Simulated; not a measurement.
# BeK4As2, a composed functional: a self-consistent calculation at fixed positions

Program: an electronic-structure code (development build), plane waves with its own PAW datasets. The cell is strained, with displaced atoms. It was generated, and needn't be a real material.

## Input

Lengths are in Å, energies in eV and positions fractional. Keys for the starting density, mixing and convergence are left out.

```yaml
crystal:
  lattice:
    - [2.737386, 5.051498, 0.018754]
    - [-3.049678, 5.2318, 0.117981]
    - [-0.046123, -3.308249, 8.657667]
  atoms:
    - { symbol: Be, position: [0.027503, 0.990206, 0.017723] }
    - { symbol: K, position: [0.387268, 0.389463, 0.143004] }
    - { symbol: K, position: [0.628877, 0.61253, 0.860832] }
    - { symbol: As, position: [0.078806, 0.101638, 0.242008] }
    - { symbol: As, position: [0.899071, 0.909611, 0.74505] }
    - { symbol: K, position: [0.201397, 0.205202, 0.618285] }
    - { symbol: K, position: [0.776528, 0.801322, 0.368756] }
kpoints:
  mp_grid: { grid: [3, 2, 1], shift: [0, 0, 0] }
magnetization:
  spin_polarized: false
scf:
  occupations: { method: fermi_dirac }
hamiltonian:
  pseudopotentials: { kind: paw }
  xc: { preset: r2scan0, exx: 0.278 }
basis:
  ecutwfc: 500
```

## Result

The hybrid ran on the mesh above. Its free energy and density were then corrected to a 4×4×2 mesh, by adding the change that an r2SCAN run showed between the two meshes.

- Free energy: -15993.6061 eV per cell, -2284.8009 eV per atom (its zero depends on the PAW datasets)
- Valence electrons: 68
- k-points at the start of the run: 4
- Spin: not polarised

Electrons near each atom are the smooth valence density's integral over a sphere (radii in Å: Be 1.31, K 1.40, As 1.40). The spheres may overlap, only waves up to 11 Å⁻¹ are summed, and the values aren't ionic charges.

| Atom | Electrons |
|---|---|
| Be 1 | 1.90 |
| K 2 | 7.82 |
| K 3 | 7.82 |
| As 4 | 14.18 |
| As 5 | 13.95 |
| K 6 | 7.83 |
| K 7 | 7.82 |

Long-wave Fourier components of the smooth valence density, as its integral over the cell times exp(-iG·r), in electrons:

| h k l | d, Å | Re | Im |
|---|---|---|---|
| 0 0 1 | 8.697 | 0.75 | -0.67 |
| 0 1 0 | 5.113 | 16.5 | -0.72 |
| 1 1 -1 | 5.012 | 19.2 | 0.32 |
| 1 1 0 | 4.819 | 1.12 | -0.46 |
| 1 0 0 | 4.810 | 16.3 | 2.00 |
| 0 1 -1 | 4.738 | 4.14 | -0.17 |
| 1 0 -1 | 4.619 | 4.51 | 0.03 |
| 0 0 2 | 4.349 | -26.6 | -2.23 |
| 0 1 1 | 4.138 | -19.2 | 0.15 |
| 1 1 -2 | 3.985 | -14.0 | 0.77 |
| 1 0 1 | 3.892 | -17.3 | -0.15 |
| 1 1 1 | 3.707 | 1.16 | -1.43 |
| 1 0 -2 | 3.604 | 2.80 | -0.06 |
| 0 1 -2 | 3.597 | 2.69 | 1.39 |

This state isn't known to be the ground state.
